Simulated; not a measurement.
# Ir4Eu4Si4, r2SCAN: a self-consistent calculation at fixed positions

Program: an electronic-structure code (development build), plane waves with its own PAW datasets. The cell is a known structure type with other elements put in, then strained and with its atoms displaced. It was generated, and needn't be a real material.

## Input

Lengths are in Å, energies in eV and positions fractional. Keys for the starting density, mixing and convergence are left out.

```yaml
crystal:
  lattice:
    - [7.13532, 0.078694, 0.087574]
    - [0.048404, 4.297685, -0.070645]
    - [0.095561, -0.125327, 7.657359]
  atoms:
    - { symbol: Ir, position: [0.159581, 0.233218, 0.086722] }
    - { symbol: Ir, position: [0.348139, 0.750873, 0.562116] }
    - { symbol: Ir, position: [0.683858, 0.266185, 0.407508] }
    - { symbol: Ir, position: [0.856766, 0.759931, 0.943961] }
    - { symbol: Eu, position: [0.015996, 0.2624, 0.684431] }
    - { symbol: Eu, position: [0.497795, 0.735845, 0.161845] }
    - { symbol: Eu, position: [0.513752, 0.246799, 0.804878] }
    - { symbol: Eu, position: [0.972681, 0.739115, 0.329626] }
    - { symbol: Si, position: [0.257757, 0.238487, 0.370347] }
    - { symbol: Si, position: [0.246305, 0.741468, 0.888456] }
    - { symbol: Si, position: [0.753774, 0.277883, 0.141902] }
    - { symbol: Si, position: [0.738722, 0.778068, 0.649245] }
kpoints:
  mp_grid: { grid: [3, 4, 3], shift: [0.5, 0.0, 0.0] }
magnetization:
  spin_polarized: false
scf:
  occupations: { method: gaussian, width: 0.0706 }
  lower_state_search: standard
hamiltonian:
  pseudopotentials: { kind: paw }
  xc: r2scan
basis:
  ecutwfc: 500
```

## Result

- Free energy: -85449.9279 eV per cell, -7120.8273 eV per atom (its zero depends on the PAW datasets)
- Energy extrapolated to zero smearing: -85449.9126 eV per cell
- Valence electrons: 152
- k-points at the start of the run: 19
- Spin: not polarised

Electrons near each atom are the smooth valence density's integral over a sphere (radii in Å: Ir 1.40, Eu 1.40, Si 1.40). The spheres may overlap, only waves up to 11 Å⁻¹ are summed, and the values aren't ionic charges.

| Atom | Electrons |
|---|---|
| Ir 1 | 15.98 |
| Ir 2 | 15.85 |
| Ir 3 | 16.15 |
| Ir 4 | 15.93 |
| Eu 5 | 14.76 |
| Eu 6 | 14.83 |
| Eu 7 | 14.79 |
| Eu 8 | 14.81 |
| Si 9 | 3.53 |
| Si 10 | 3.42 |
| Si 11 | 4.04 |
| Si 12 | 3.47 |

Long-wave Fourier components of the smooth valence density, as its integral over the cell times exp(-iG·r), in electrons:

| h k l | d, Å | Re | Im |
|---|---|---|---|
| 0 0 1 | 7.652 | 0.65 | -3.57 |
| 1 0 0 | 7.132 | 2.26 | 2.76 |
| 1 0 1 | 5.285 | 7.03 | -1.86 |
| 1 0 -1 | 5.153 | 0.49 | 1.18 |
| 0 1 0 | 4.295 | -1.70 | 0.18 |
| 0 0 2 | 3.826 | -0.70 | -1.93 |
| 0 1 -1 | 3.800 | -11.6 | -0.05 |
| 1 1 0 | 3.717 | 0.06 | -2.95 |
| 0 1 1 | 3.693 | 16.4 | 3.14 |
| 1 -1 0 | 3.643 | 1.31 | -0.43 |
| 2 0 0 | 3.566 | 17.1 | 3.04 |
| 1 0 2 | 3.408 | -25.5 | 1.43 |
| 1 1 -1 | 3.364 | -23.1 | 2.09 |
| 1 -1 1 | 3.343 | 27.6 | -2.73 |

This state isn't known to be the ground state.
